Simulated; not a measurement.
# Cu2I4H4, a composed functional: a self-consistent calculation at fixed positions

Program: an electronic-structure code (development build), plane waves with its own PAW datasets. The cell is a known structure type with other elements put in, then strained and with its atoms displaced. It was generated, and needn't be a real material.

## Input

Lengths are in Å, energies in eV and positions fractional. Keys for the starting density, mixing and convergence are left out.

```yaml
crystal:
  lattice:
    - [4.112232, -0.080713, -0.002798]
    - [2.201173, -7.577734, -0.091656]
    - [0.004991, -0.089574, -7.496129]
  atoms:
    - { symbol: Cu, position: [0.217203, 0.635042, 0.735107] }
    - { symbol: Cu, position: [0.816405, 0.349569, 0.246845] }
    - { symbol: I, position: [0.569767, 0.864393, 0.759815] }
    - { symbol: I, position: [0.492624, 0.076764, 0.234304] }
    - { symbol: I, position: [0.838112, 0.396427, 0.831789] }
    - { symbol: I, position: [0.224018, 0.592088, 0.317674] }
    - { symbol: H, position: [0.48797, 0.972973, 0.600608] }
    - { symbol: H, position: [0.528004, 0.030036, 0.080604] }
    - { symbol: H, position: [0.888284, 0.190818, 0.806547] }
    - { symbol: H, position: [0.143847, 0.798287, 0.3058] }
kpoints:
  mp_grid: { grid: [5, 3, 3], shift: [0.0, 0.5, 0.5] }
magnetization:
  spin_polarized: false
scf:
  occupations: { method: fermi_dirac }
  lower_state_search: "off"
hamiltonian:
  pseudopotentials: { kind: paw }
  xc: { exchange: r2scan, correlation: pbe }
basis:
  ecutwfc: 500
```

## Result

- Free energy: -43424.6532 eV per cell, -4342.4653 eV per atom (its zero depends on the PAW datasets)
- Energy extrapolated to zero smearing: -43424.5784 eV per cell
- Valence electrons: 110
- k-points at the start of the run: 23
- Spin: not polarised

Electrons near each atom are the smooth valence density's integral over a sphere (radii in Å: Cu 1.40, I 1.40, H 0.66). The spheres may overlap, only waves up to 11 Å⁻¹ are summed, and the values aren't ionic charges.

| Atom | Electrons |
|---|---|
| Cu 1 | 18.28 |
| Cu 2 | 18.22 |
| I 3 | 15.37 |
| I 4 | 15.57 |
| I 5 | 15.21 |
| I 6 | 15.24 |
| H 7 | 0.84 |
| H 8 | 1.15 |
| H 9 | 0.71 |
| H 10 | 0.73 |

Long-wave Fourier components of the smooth valence density, as its integral over the cell times exp(-iG·r), in electrons:

| h k l | d, Å | Re | Im |
|---|---|---|---|
| 0 1 0 | 7.532 | -21.6 | 2.42 |
| 0 0 1 | 7.495 | 2.42 | -0.60 |
| 0 1 1 | 5.377 | -26.1 | -13.0 |
| 0 1 -1 | 5.250 | 30.2 | -6.32 |
| 1 1 0 | 4.005 | 1.60 | -1.81 |
| 1 0 0 | 3.926 | -5.30 | 1.91 |
| 0 2 0 | 3.766 | 6.41 | 1.82 |
| 0 0 2 | 3.747 | -69.5 | 14.3 |
| 1 1 1 | 3.542 | -0.11 | -12.9 |
| 1 1 -1 | 3.522 | -7.37 | -8.84 |
| 1 0 -1 | 3.486 | -4.40 | 10.2 |
| 1 0 1 | 3.470 | 4.90 | 13.1 |
| 0 2 1 | 3.398 | -8.11 | 3.96 |
| 0 1 2 | 3.387 | 13.6 | -16.8 |

This state isn't known to be the ground state.
